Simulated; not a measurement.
# MnSb2O6, PBE: a self-consistent calculation at fixed positions

Program: an electronic-structure code (development build), plane waves with its own PAW datasets. The cell is disordered. It was generated, and needn't be a real material.

## Input

Lengths are in Å, energies in eV and positions fractional. Keys for the starting density, mixing and convergence are left out.

```yaml
crystal:
  lattice:
    - [5.501297, -0.163357, -0.019862]
    - [0.767665, 4.615095, 1.357838]
    - [-0.347583, -0.271446, 4.433566]
  atoms:
    - { symbol: Mn, position: [0.13305, 0.015206, 0.950325] }
    - { symbol: Sb, position: [0.87188, 0.530384, 0.073993] }
    - { symbol: Sb, position: [0.253237, 0.579756, 0.594441] }
    - { symbol: O, position: [0.883325, 0.928728, 0.479108] }
    - { symbol: O, position: [0.592005, 0.84044, 0.659467] }
    - { symbol: O, position: [0.570448, 0.929674, 0.078609] }
    - { symbol: O, position: [0.431155, 0.584501, 0.113487] }
    - { symbol: O, position: [0.869637, 0.397556, 0.598095] }
    - { symbol: O, position: [0.621161, 0.255844, 0.804052] }
kpoints:
  mp_grid: { grid: [4, 4, 4], shift: [0.5, 0.5, 0.5] }
magnetization:
  spin_polarized: false
scf:
  occupations: { method: fermi_dirac }
  lower_state_search: "off"
hamiltonian:
  pseudopotentials: { kind: paw }
  xc: pbe
basis:
  ecutwfc: 420
```

## Result

- Free energy: -20251.3901 eV per cell, -2250.1545 eV per atom (its zero depends on the PAW datasets)
- Energy extrapolated to zero smearing: -20251.2109 eV per cell
- Valence electrons: 81
- k-points at the start of the run: 32
- Spin: not polarised

Electrons near each atom are the smooth valence density's integral over a sphere (radii in Å: Mn 1.40, Sb 1.40, O 0.95). The spheres may overlap, only waves up to 11 Å⁻¹ are summed, and the values aren't ionic charges.

| Atom | Electrons |
|---|---|
| Mn 1 | 13.95 |
| Sb 2 | 12.87 |
| Sb 3 | 12.88 |
| O 4 | 5.33 |
| O 5 | 5.34 |
| O 6 | 5.31 |
| O 7 | 5.46 |
| O 8 | 5.50 |
| O 9 | 5.38 |

Long-wave Fourier components of the smooth valence density, as its integral over the cell times exp(-iG·r), in electrons:

| h k l | d, Å | Re | Im |
|---|---|---|---|
| 1 0 0 | 5.425 | 6.44 | 1.30 |
| 0 1 0 | 4.713 | -5.57 | 9.74 |
| 0 0 1 | 4.332 | 10.3 | 10.7 |
| 1 1 0 | 3.853 | 4.11 | -5.63 |
| 0 1 1 | 3.610 | 11.3 | -0.33 |
| 1 0 -1 | 3.582 | -2.78 | 1.66 |
| 1 -1 0 | 3.322 | -4.88 | 2.07 |
| 1 0 1 | 3.218 | 4.90 | -0.87 |
| 1 1 1 | 3.037 | -5.25 | -11.8 |
| 1 -1 -1 | 2.975 | 5.81 | -14.1 |
| 0 1 -1 | 2.888 | 2.81 | -5.18 |
| 1 1 -1 | 2.743 | -0.17 | -21.7 |
| 2 0 0 | 2.713 | -1.90 | -0.94 |
| 2 1 0 | 2.518 | 4.48 | -23.2 |

This state isn't known to be the ground state.
